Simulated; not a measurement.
# N2Nb2, r2SCANh: a self-consistent calculation at fixed positions

Program: an electronic-structure code (development build), plane waves with its own PAW datasets. The cell is strained, with displaced atoms. It was generated, and needn't be a real material.

## Input

Lengths are in Å, energies in eV and positions fractional. Keys for the starting density, mixing and convergence are left out.

```yaml
crystal:
  lattice:
    - [2.880877, -0.008119, 0.0225]
    - [-1.44747, 2.539979, -0.02134]
    - [0.041997, -0.021746, 5.518088]
  atoms:
    - { symbol: "N", position: [0.975924, 0.008708, 0.994339] }
    - { symbol: "N", position: [0.0246, 0.011803, 0.48413] }
    - { symbol: Nb, position: [0.334116, 0.688634, 0.23929] }
    - { symbol: Nb, position: [0.680433, 0.327646, 0.759992] }
kpoints:
  mp_grid: { grid: [5, 5, 2], shift: [0, 0, 0] }
magnetization:
  spin_polarized: false
scf:
  occupations: { method: fermi_dirac }
hamiltonian:
  pseudopotentials: { kind: paw }
  xc: r2scanh
basis:
  ecutwfc: 500
```

## Result

The hybrid ran on the mesh above. Its free energy and density were then corrected to a 7×7×3 mesh, by adding the change that an r2SCAN run showed between the two meshes.

- Free energy: -9900.6178 eV per cell, -2475.1545 eV per atom (its zero depends on the PAW datasets)
- Valence electrons: 36
- k-points at the start of the run: 26
- Spin: not polarised

Electrons near each atom are the smooth valence density's integral over a sphere (radii in Å: N 1.02, Nb 1.40). The spheres may overlap, only waves up to 11 Å⁻¹ are summed, and the values aren't ionic charges.

| Atom | Electrons |
|---|---|
| N 1 | 5.28 |
| N 2 | 5.13 |
| Nb 3 | 12.02 |
| Nb 4 | 11.92 |

Long-wave Fourier components of the smooth valence density, as the integral over the cell of the density times exp(-iG·r), in electrons:

| h k l | d, Å | Re | Im |
|---|---|---|---|
| 0 0 1 | 5.518 | 1.36 | -0.29 |
| 0 0 2 | 2.759 | -6.05 | 0.82 |
| 0 1 0 | 2.536 | 1.20 | -0.13 |
| 1 -1 0 | 2.511 | -0.84 | 0.35 |
| 1 0 0 | 2.499 | 0.69 | 0.22 |
| 0 1 -1 | 2.311 | -8.77 | 0.68 |
| 1 -1 1 | 2.300 | 6.97 | 0.65 |
| 0 1 1 | 2.297 | 8.21 | -0.52 |
| 1 0 1 | 2.284 | -8.48 | 1.02 |
| 1 -1 -1 | 2.271 | -7.60 | 0.89 |
| 1 0 -1 | 2.268 | 7.86 | 0.59 |
| 0 1 -2 | 1.874 | 5.68 | -0.87 |
| 1 -1 2 | 1.873 | 8.24 | 0.78 |
| 1 0 2 | 1.861 | 5.89 | 0.45 |

This state isn't known to be the ground state.
